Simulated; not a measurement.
# CaMg2As2, PBEsol: a self-consistent calculation at fixed positions

Program: an electronic-structure code (development build), plane waves with its own PAW datasets. The cell is a known structure type with other elements put in, at an estimated volume. It was generated, and needn't be a real material.

## Input

Lengths are in Å, energies in eV and positions fractional. Keys for the starting density, mixing and convergence are left out.

```yaml
crystal:
  lattice:
    - [4.438207, 0.0, 0.0]
    - [-2.219104, 3.843602, 0.0]
    - [0.0, 0.0, 7.21923]
  atoms:
    - { symbol: Ca, position: [0.0, 0.0, 0.0] }
    - { symbol: Mg, position: [0.3333, 0.6667, 0.6315] }
    - { symbol: Mg, position: [0.6667, 0.3333, 0.3685] }
    - { symbol: As, position: [0.3333, 0.6667, 0.246] }
    - { symbol: As, position: [0.6667, 0.3333, 0.754] }
kpoints:
  mp_grid: { grid: [5, 5, 3], shift: [0.0, 0.0, 0.5] }
magnetization:
  spin_polarized: false
scf:
  occupations: { method: fermi_dirac }
  lower_state_search: "off"
hamiltonian:
  pseudopotentials: { kind: paw }
  xc: pbesol
basis:
  ecutwfc: 420
```

## Result

- Free energy: -15248.4869 eV per cell, -3049.6974 eV per atom (its zero depends on the PAW datasets)
- Energy extrapolated to zero smearing: -15248.4868 eV per cell
- Valence electrons: 60
- k-points at the start of the run: 24
- Spin: not polarised

Electrons near each atom are the smooth valence density's integral over a sphere (radii in Å: Ca 1.40, Mg 1.40, As 1.40). The spheres may overlap, only waves up to 11 Å⁻¹ are summed, and the values aren't ionic charges.

| Atom | Electrons |
|---|---|
| Ca 1 | 8.39 |
| Mg 2 | 8.93 |
| Mg 3 | 8.93 |
| As 4 | 14.14 |
| As 5 | 14.14 |

Long-wave Fourier components of the smooth valence density, as its integral over the cell times exp(-iG·r), in electrons:

| h k l | d, Å | Re | Im |
|---|---|---|---|
| 0 0 1 | 7.219 | -3.01 | 0.00 |
| 0 1 0 | 3.844 | -12.8 | 0.00 |
| 1 0 0 | 3.844 | -12.8 | 0.00 |
| 1 -1 0 | 3.844 | -12.8 | 0.00 |
| 0 0 2 | 3.610 | -17.4 | 0.00 |
| 1 0 1 | 3.393 | 1.43 | 0.00 |
| 1 0 -1 | 3.393 | 20.4 | 0.00 |
| 0 1 1 | 3.393 | 20.4 | 0.00 |
| 0 1 -1 | 3.393 | 1.43 | 0.00 |
| 1 -1 1 | 3.393 | 20.4 | 0.00 |
| 1 -1 -1 | 3.393 | 1.44 | 0.00 |
| 0 1 2 | 2.631 | 26.9 | 0.00 |
| 0 1 -2 | 2.631 | 2.37 | 0.00 |
| 1 0 2 | 2.631 | 2.37 | 0.00 |

This state isn't known to be the ground state.
